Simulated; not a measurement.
# Pd, r2SCAN: a self-consistent calculation at fixed positions

Program: an electronic-structure code (development build), plane waves with its own PAW datasets. The cell is a known structure type with other elements put in, then strained and with its atoms displaced. It was generated, and needn't be a real material.

## Input

Lengths are in Å, energies in eV and positions fractional. Keys for the starting density, mixing and convergence are left out.

```yaml
crystal:
  lattice:
    - [-0.000182, 1.906319, 1.905682]
    - [1.906488, -0.000343, 1.905844]
    - [1.90618, 1.906172, -3.5e-05]
  atoms:
    - { symbol: Pd, position: [0.023552, 0.964765, 0.002407] }
kpoints:
  mp_grid: { grid: [8, 8, 8], shift: [0.0, 0.0, 0.0] }
magnetization:
  spin_polarized: false
scf:
  occupations: { method: methfessel_paxton, width: 0.2456 }
  lower_state_search: "off"
hamiltonian:
  pseudopotentials: { kind: paw }
  xc: r2scan
basis:
  ecutwfc: 500
```

## Result

- Free energy: -6985.6657 eV per cell, -6985.6657 eV per atom (its zero depends on the PAW datasets)
- Energy extrapolated to zero smearing: -6985.6647 eV per cell
- Valence electrons: 18
- k-points at the start of the run: 260
- Spin: not polarised

Electrons near each atom are the smooth valence density's integral over a sphere (radii in Å: Pd 1.40). The spheres may overlap, only waves up to 11 Å⁻¹ are summed, and the values aren't ionic charges.

| Atom | Electrons |
|---|---|
| Pd 1 | 17.51 |

Long-wave Fourier components of the smooth valence density, as its integral over the cell times exp(-iG·r), in electrons:

| h k l | d, Å | Re | Im |
|---|---|---|---|
| 0 1 0 | 2.201 | 8.27 | 1.86 |
| 1 0 0 | 2.201 | 8.38 | -1.25 |
| 0 0 1 | 2.201 | 8.47 | -0.13 |
| 1 1 1 | 2.201 | 8.46 | 0.49 |
| 0 1 1 | 1.906 | 6.73 | 1.41 |
| 1 0 1 | 1.906 | 6.79 | -1.12 |
| 1 1 0 | 1.906 | 6.86 | 0.50 |
| 1 -1 0 | 1.348 | 2.91 | -1.13 |
| 0 1 -1 | 1.348 | 3.03 | 0.73 |
| 1 1 2 | 1.348 | 3.11 | 0.14 |
| 1 2 1 | 1.348 | 3.00 | 0.86 |
| 1 0 -1 | 1.348 | 3.09 | -0.41 |
| 2 1 1 | 1.348 | 3.10 | -0.28 |
| 1 -1 1 | 1.150 | 1.56 | -0.63 |

This state isn't known to be the ground state.
